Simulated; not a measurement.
# Cd4Ru2O8, r2SCAN: a self-consistent calculation at fixed positions

Program: an electronic-structure code (development build), plane waves with its own PAW datasets. The cell is a known structure type with other elements put in, at an estimated volume. It was generated, and needn't be a real material.

## Input

Lengths are in Å, energies in eV and positions fractional. Keys for the starting density, mixing and convergence are left out.

```yaml
crystal:
  lattice:
    - [0.0, 0.0, 5.634621]
    - [4.1113, -4.1113, 2.817311]
    - [4.1113, 4.1113, -2.817311]
  atoms:
    - { symbol: Cd, position: [0.3222, 0.8556, 0.5] }
    - { symbol: Cd, position: [0.1778, 0.5, 0.8556] }
    - { symbol: Cd, position: [0.6778, 0.1444, 0.5] }
    - { symbol: Cd, position: [0.8222, 0.5, 0.1444] }
    - { symbol: Ru, position: [0.1699, 0.0, 0.0] }
    - { symbol: Ru, position: [0.6699, 0.0, 0.0] }
    - { symbol: O, position: [0.248, 0.112, 0.308] }
    - { symbol: O, position: [0.36, 0.692, 0.112] }
    - { symbol: O, position: [0.052, 0.888, 0.692] }
    - { symbol: O, position: [0.94, 0.308, 0.888] }
    - { symbol: O, position: [0.748, 0.692, 0.888] }
    - { symbol: O, position: [0.86, 0.888, 0.308] }
    - { symbol: O, position: [0.552, 0.308, 0.112] }
    - { symbol: O, position: [0.44, 0.112, 0.692] }
kpoints:
  mp_grid: { grid: [4, 3, 3], shift: [0.5, 0.5, 0.5] }
magnetization:
  spin_polarized: false
scf:
  occupations: { method: fermi_dirac, width: 0.0325 }
  lower_state_search: "off"
hamiltonian:
  pseudopotentials: { kind: paw }
  xc: r2scan
basis:
  ecutwfc: 500
```

## Result

- Free energy: -49389.6247 eV per cell, -3527.8303 eV per atom (its zero depends on the PAW datasets)
- Energy extrapolated to zero smearing: -49389.6012 eV per cell
- Valence electrons: 160
- k-points at the start of the run: 12
- Spin: not polarised

Electrons near each atom are the smooth valence density's integral over a sphere (radii in Å: Cd 1.40, Ru 1.40, O 0.95). The spheres may overlap, only waves up to 11 Å⁻¹ are summed, and the values aren't ionic charges.

| Atom | Electrons |
|---|---|
| Cd 1 | 18.89 |
| Cd 2 | 18.89 |
| Cd 3 | 18.89 |
| Cd 4 | 18.89 |
| Ru 5 | 15.83 |
| Ru 6 | 15.83 |
| O 7 | 5.72 |
| O 8 | 5.72 |
| O 9 | 5.72 |
| O 10 | 5.72 |
| O 11 | 5.72 |
| O 12 | 5.72 |
| O 13 | 5.72 |
| O 14 | 5.72 |

Long-wave Fourier components of the smooth valence density, as its integral over the cell times exp(-iG·r), in electrons:

| h k l | d, Å | Re | Im |
|---|---|---|---|
| 0 0 1 | 5.814 | 23.0 | 0.00 |
| 0 1 0 | 5.814 | 23.0 | 0.00 |
| 0 1 1 | 4.111 | -26.7 | 0.00 |
| 0 1 -1 | 4.111 | -26.7 | 0.00 |
| 1 0 1 | 3.079 | 31.9 | 9.43 |
| 1 0 -2 | 3.079 | -31.9 | -9.43 |
| 1 1 1 | 3.079 | -31.9 | -9.43 |
| 1 1 -2 | 3.079 | 31.9 | 9.43 |
| 1 2 -1 | 3.079 | -31.9 | -9.43 |
| 1 -1 0 | 3.079 | -31.9 | -9.43 |
| 1 2 0 | 3.079 | 31.9 | 9.43 |
| 1 -1 -1 | 3.079 | 31.9 | 9.43 |
| 0 0 2 | 2.907 | 28.0 | 0.00 |
| 0 2 0 | 2.907 | 28.0 | 0.00 |

This state isn't known to be the ground state.
